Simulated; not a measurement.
# Pr2K2Te4SiCaO4Li2, a composed functional: a self-consistent calculation at fixed positions

Program: an electronic-structure code (development build), plane waves with its own PAW datasets. The cell is a stack of two films. It was generated, and needn't be a real material.

## Input

Lengths are in Å, energies in eV and positions fractional. Keys for the starting density, mixing and convergence are left out.

```yaml
crystal:
  lattice:
    - [4.646599, 0.017231, -0.02382]
    - [-2.224947, -4.129409, 0.024301]
    - [-0.10236, -0.063405, 20.087323]
  atoms:
    - { symbol: Pr, position: [0.60928, 0.348474, 0.134488] }
    - { symbol: Pr, position: [0.960989, 0.023092, 0.521909] }
    - { symbol: K, position: [0.32762, 0.709387, 0.319932] }
    - { symbol: K, position: [0.66117, 0.365084, 0.693705] }
    - { symbol: Te, position: [0.288034, 0.671331, 0.060488] }
    - { symbol: Te, position: [0.660686, 0.38792, 0.436542] }
    - { symbol: Te, position: [0.009125, 0.046277, 0.214462] }
    - { symbol: Te, position: [0.286572, 0.669488, 0.594886] }
    - { symbol: Si, position: [0.873842, 0.337025, 0.833875] }
    - { symbol: Ca, position: [0.549755, 0.627337, 0.932943] }
    - { symbol: O, position: [0.001534, 0.513902, 0.898456] }
    - { symbol: O, position: [0.481128, 0.147468, 0.965433] }
    - { symbol: O, position: [0.486027, 0.247325, 0.820265] }
    - { symbol: O, position: [0.835081, 0.010236, 0.840837] }
    - { symbol: Li, position: [0.527083, 0.690336, 0.775635] }
    - { symbol: Li, position: [0.204331, 0.99293, 0.883828] }
kpoints:
  mp_grid: { grid: [5, 5, 1], shift: [0.5, 0.5, 0.5] }
magnetization:
  spin_polarized: false
scf:
  occupations: { method: fermi_dirac }
  lower_state_search: "off"
hamiltonian:
  pseudopotentials: { kind: paw }
  xc: { exchange: rpbe, correlation: pbe }
basis:
  ecutwfc: 420
```

## Result

- Free energy: -50087.6377 eV per cell, -3130.4774 eV per atom (its zero depends on the PAW datasets)
- Energy extrapolated to zero smearing: -50087.0985 eV per cell
- Valence electrons: 152
- k-points at the start of the run: 13
- Spin: not polarised

Electrons near each atom are the smooth valence density's integral over a sphere (radii in Å: Pr 1.40, K 1.40, Te 1.40, Si 1.40, Ca 1.40, O 0.95, Li 1.40). The spheres may overlap, only waves up to 11 Å⁻¹ are summed, and the values aren't ionic charges.

| Atom | Electrons |
|---|---|
| Pr 1 | 10.41 |
| Pr 2 | 10.41 |
| K 3 | 7.85 |
| K 4 | 7.92 |
| Te 5 | 14.20 |
| Te 6 | 14.20 |
| Te 7 | 14.25 |
| Te 8 | 14.28 |
| Si 9 | 7.65 |
| Ca 10 | 8.56 |
| O 11 | 5.89 |
| O 12 | 5.49 |
| O 13 | 5.79 |
| O 14 | 5.98 |
| Li 15 | 2.82 |
| Li 16 | 3.97 |

Long-wave Fourier components of the smooth valence density, as its integral over the cell times exp(-iG·r), in electrons:

| h k l | d, Å | Re | Im |
|---|---|---|---|
| 0 0 1 | 20.086 | 9.63 | 1.53 |
| 0 0 2 | 10.043 | 14.9 | -2.38 |
| 0 0 3 | 6.695 | -21.2 | 11.7 |
| 0 0 4 | 5.022 | -10.6 | 0.95 |
| 0 1 0 | 4.121 | -12.8 | -0.51 |
| 1 0 0 | 4.082 | -14.0 | -1.98 |
| 0 1 1 | 4.042 | 0.31 | -5.59 |
| 0 1 -1 | 4.032 | 0.01 | 7.94 |
| 0 0 5 | 4.017 | 2.36 | -9.71 |
| 1 -1 0 | 4.012 | -6.58 | -1.94 |
| 1 0 -1 | 4.005 | -2.70 | 2.24 |
| 1 0 1 | 3.996 | -13.2 | -13.8 |
| 1 -1 -1 | 3.944 | -1.68 | 8.84 |
| 1 -1 1 | 3.926 | -1.68 | -5.48 |

This state isn't known to be the ground state.
